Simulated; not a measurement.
# O3CrCa, HSE06: a self-consistent calculation at fixed positions

Program: an electronic-structure code (development build), plane waves with its own PAW datasets. The cell is a known structure type with other elements put in, at an estimated volume. It was generated, and needn't be a real material.

## Input

Lengths are in Å, energies in eV and positions fractional. Keys for the starting density, mixing and convergence are left out.

```yaml
crystal:
  lattice:
    - [3.90647, 0.0, 0.0]
    - [0.0, 3.90647, 0.0]
    - [0.0, 0.0, 3.90647]
  atoms:
    - { symbol: O, position: [0.5, 0.5, 0.0] }
    - { symbol: O, position: [0.0, 0.5, 0.5] }
    - { symbol: O, position: [0.5, 0.0, 0.5] }
    - { symbol: Cr, position: [0.5, 0.5, 0.5], spin: 3.0 }
    - { symbol: Ca, position: [0.0, 0.0, 0.0] }
kpoints:
  mp_grid: { grid: [5, 5, 5], shift: [0, 0, 0] }
magnetization:
  spin_polarized: true
scf:
  occupations: { method: fermi_dirac, width: 0.0158 }
hamiltonian:
  pseudopotentials: { kind: paw }
  xc: hse06
basis:
  ecutwfc: 420
```

## Result

- Free energy: -6899.6999 eV per cell, -1379.9400 eV per atom (its zero depends on the PAW datasets)
- Energy extrapolated to zero smearing: -6899.6999 eV per cell
- Valence electrons: 42
- k-points at the start of the run: 10
- Spin: collinear
- Total spin moment of the cell: about 2.0 μB

Electrons near each atom are the smooth valence density's integral over a sphere (radii in Å: O 0.95, Cr 1.40, Ca 1.40). The spheres may overlap, only waves up to 11 Å⁻¹ are summed, and the values aren't ionic charges. The spin moments are the program's own, from other spheres that don't overlap.

| Atom | Electrons | Spin moment, μB |
|---|---|---|
| O 1 | 5.71 | -0.01 |
| O 2 | 5.71 | -0.01 |
| O 3 | 5.71 | -0.01 |
| Cr 4 | 14.13 | 1.74 |
| Ca 5 | 8.27 | 0.00 |

Long-wave Fourier components of the smooth valence density, as the integral over the cell of the density times exp(-iG·r), in electrons:

| h k l | d, Å | Re | Im |
|---|---|---|---|
| 0 0 1 | 3.906 | -8.95 | 0.00 |
| 0 1 0 | 3.906 | -8.95 | 0.00 |
| 1 0 0 | 3.906 | -8.95 | 0.00 |
| 0 1 1 | 2.762 | 9.53 | 0.00 |
| 0 1 -1 | 2.762 | 9.46 | 0.00 |
| 1 0 1 | 2.762 | 9.46 | 0.00 |
| 1 0 -1 | 2.762 | 9.53 | 0.00 |
| 1 1 0 | 2.762 | 9.46 | 0.00 |
| 1 -1 0 | 2.762 | 9.53 | 0.00 |
| 1 1 1 | 2.255 | 7.46 | 0.00 |
| 1 1 -1 | 2.255 | 7.46 | 0.00 |
| 1 -1 1 | 2.255 | 7.46 | 0.00 |
| 1 -1 -1 | 2.255 | 7.44 | 0.00 |
| 0 0 2 | 1.953 | 18.5 | 0.00 |

This state isn't known to be the ground state. A hybrid can settle in a wrong state on a partly filled d or f shell, so these values are doubtful.
